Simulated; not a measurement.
# C2Cl2O4Pb2Li, r2SCAN: a self-consistent calculation at fixed positions

Program: an electronic-structure code (development build), plane waves with its own PAW datasets. The cell is a crystal's, with a point defect. It was generated, and needn't be a real material.

## Input

Lengths are in Å, energies in eV and positions fractional. Keys for the starting density, mixing and convergence are left out.

```yaml
crystal:
  lattice:
    - [3.068088, 3.031653, -0.00236]
    - [3.060639, -3.024115, -0.000285]
    - [0.890419, 0.004406, -9.674934]
  atoms:
    - { symbol: C, position: [0.642217, 0.368142, 0.502952] }
    - { symbol: C, position: [0.358715, 0.648219, 0.501722] }
    - { symbol: Cl, position: [0.278339, 0.279184, 0.881251] }
    - { symbol: Cl, position: [0.71331, 0.739179, 0.117345] }
    - { symbol: O, position: [0.798599, 0.322411, 0.614336] }
    - { symbol: O, position: [0.676144, 0.19216, 0.386882] }
    - { symbol: O, position: [0.21899, 0.668943, 0.38478] }
    - { symbol: O, position: [0.322949, 0.79918, 0.613809] }
    - { symbol: Pb, position: [0.781963, 0.758028, 0.778021] }
    - { symbol: Pb, position: [0.231619, 0.232717, 0.224314] }
    - { symbol: Li, position: [0.98833, 0.981115, 0.511864] }
kpoints:
  mp_grid: { grid: [4, 4, 2], shift: [0.0, 0.0, 0.0] }
magnetization:
  spin_polarized: false
scf:
  occupations: { method: fermi_dirac }
  lower_state_search: "off"
hamiltonian:
  pseudopotentials: { kind: paw }
  xc: r2scan
basis:
  ecutwfc: 500
```

## Result

- Free energy: -28993.8715 eV per cell, -2635.8065 eV per atom (its zero depends on the PAW datasets)
- Energy extrapolated to zero smearing: -28993.8314 eV per cell
- Valence electrons: 77
- k-points at the start of the run: 20
- Spin: not polarised

Electrons near each atom are the smooth valence density's integral over a sphere (radii in Å: C 1.06, Cl 1.28, O 0.95, Pb 1.40, Li 1.40). The spheres may overlap, only waves up to 11 Å⁻¹ are summed, and the values aren't ionic charges.

| Atom | Electrons |
|---|---|
| C 1 | 4.78 |
| C 2 | 5.05 |
| Cl 3 | 6.18 |
| Cl 4 | 6.18 |
| O 5 | 5.91 |
| O 6 | 5.79 |
| O 7 | 5.90 |
| O 8 | 5.92 |
| Pb 9 | 11.71 |
| Pb 10 | 11.70 |
| Li 11 | 3.63 |

Long-wave Fourier components of the smooth valence density, as its integral over the cell times exp(-iG·r), in electrons:

| h k l | d, Å | Re | Im |
|---|---|---|---|
| 0 0 1 | 9.675 | -13.8 | 0.30 |
| 0 0 2 | 4.837 | -7.45 | -0.21 |
| 1 0 0 | 4.304 | -2.51 | -0.14 |
| 0 1 0 | 4.293 | -2.60 | 0.50 |
| 1 0 1 | 4.031 | -10.4 | 1.41 |
| 0 1 1 | 4.021 | -10.5 | -0.93 |
| 1 0 -1 | 3.840 | 13.9 | -1.37 |
| 0 1 -1 | 3.834 | 13.6 | 0.64 |
| 1 0 2 | 3.325 | -0.80 | 0.21 |
| 0 1 2 | 3.319 | 0.44 | -0.38 |
| 0 0 3 | 3.225 | -8.44 | 0.71 |
| 1 0 -2 | 3.116 | -6.49 | 0.71 |
| 0 1 -2 | 3.113 | -5.00 | 1.16 |
| 1 1 0 | 3.051 | -2.41 | 0.54 |

This state isn't known to be the ground state.
